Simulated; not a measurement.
# Os6Sb12, r2SCAN: a self-consistent calculation at fixed positions

Program: an electronic-structure code (development build), plane waves with its own PAW datasets. The cell is a slab in vacuum. It was generated, and needn't be a real material.

## Input

Lengths are in Å, energies in eV and positions fractional. Keys for the starting density, mixing and convergence are left out.

```yaml
crystal:
  lattice:
    - [6.077546, 0.0, 0.0]
    - [-0.321284, 7.542272, 0.0]
    - [0.0, 0.0, 17.448551]
  atoms:
    - { symbol: Os, position: [0.011294, 0.972255, 0.029831] }
    - { symbol: Os, position: [0.024971, 0.795013, 0.190046] }
    - { symbol: Os, position: [0.020396, 0.61821, 0.353074] }
    - { symbol: Os, position: [0.503331, 0.467885, 0.034295] }
    - { symbol: Os, position: [0.509707, 0.30089, 0.195336] }
    - { symbol: Os, position: [0.521869, 0.119935, 0.353355] }
    - { symbol: Sb, position: [0.185144, 0.278775, 0.08687] }
    - { symbol: Sb, position: [0.19315, 0.090642, 0.247341] }
    - { symbol: Sb, position: [0.207314, 0.916371, 0.411424] }
    - { symbol: Sb, position: [0.830862, 0.508351, 0.134231] }
    - { symbol: Sb, position: [0.835436, 0.331714, 0.29461] }
    - { symbol: Sb, position: [0.857678, 0.160462, 0.45897] }
    - { symbol: Sb, position: [0.693067, 0.994382, 0.13245] }
    - { symbol: Sb, position: [0.69271, 0.834228, 0.293493] }
    - { symbol: Sb, position: [0.712962, 0.657305, 0.455101] }
    - { symbol: Sb, position: [0.321175, 0.776058, 0.084936] }
    - { symbol: Sb, position: [0.345043, 0.59306, 0.251467] }
    - { symbol: Sb, position: [0.348362, 0.424353, 0.413062] }
kpoints:
  mp_grid: { grid: [3, 3, 1], shift: [0.0, 0.0, 0.0] }
magnetization:
  spin_polarized: false
scf:
  occupations: { method: fermi_dirac }
  lower_state_search: "off"
hamiltonian:
  pseudopotentials: { kind: paw }
  xc: r2scan
basis:
  ecutwfc: 500
```

## Result

- Free energy: -146363.6434 eV per cell, -8131.3135 eV per atom (its zero depends on the PAW datasets)
- Energy extrapolated to zero smearing: -146363.4124 eV per cell
- Valence electrons: 276
- k-points at the start of the run: 5
- Spin: not polarised

Electrons near each atom are the smooth valence density's integral over a sphere (radii in Å: Os 1.40, Sb 1.40). The spheres may overlap, only waves up to 11 Å⁻¹ are summed, and the values aren't ionic charges.

| Atom | Electrons |
|---|---|
| Os 1 | 14.64 |
| Os 2 | 14.99 |
| Os 3 | 14.94 |
| Os 4 | 14.67 |
| Os 5 | 14.96 |
| Os 6 | 14.92 |
| Sb 7 | 13.23 |
| Sb 8 | 13.27 |
| Sb 9 | 13.12 |
| Sb 10 | 13.24 |
| Sb 11 | 13.28 |
| Sb 12 | 12.96 |
| Sb 13 | 13.17 |
| Sb 14 | 13.21 |
| Sb 15 | 13.05 |
| Sb 16 | 13.22 |
| Sb 17 | 13.25 |
| Sb 18 | 13.09 |

Long-wave Fourier components of the smooth valence density, as its integral over the cell times exp(-iG·r), in electrons:

| h k l | d, Å | Re | Im |
|---|---|---|---|
| 0 0 1 | 17.449 | 6.41 | -179 |
| 0 0 2 | 8.724 | -7.90 | -1.41 |
| 0 1 0 | 7.542 | -1.03 | 1.35 |
| 0 1 1 | 6.923 | 2.04 | 1.98 |
| 0 1 -1 | 6.923 | -0.28 | -0.45 |
| 1 0 0 | 6.072 | 1.47 | -2.02 |
| 0 0 3 | 5.816 | 5.03 | -54.3 |
| 1 0 1 | 5.735 | -3.17 | -13.1 |
| 1 0 -1 | 5.735 | 1.61 | -15.3 |
| 0 1 2 | 5.706 | 1.04 | -0.31 |
| 0 1 -2 | 5.706 | 0.05 | 0.17 |
| 1 0 2 | 4.984 | 1.47 | -2.63 |
| 1 0 -2 | 4.984 | 5.79 | 0.29 |
| 1 -1 0 | 4.831 | 18.1 | -19.7 |

This state isn't known to be the ground state.
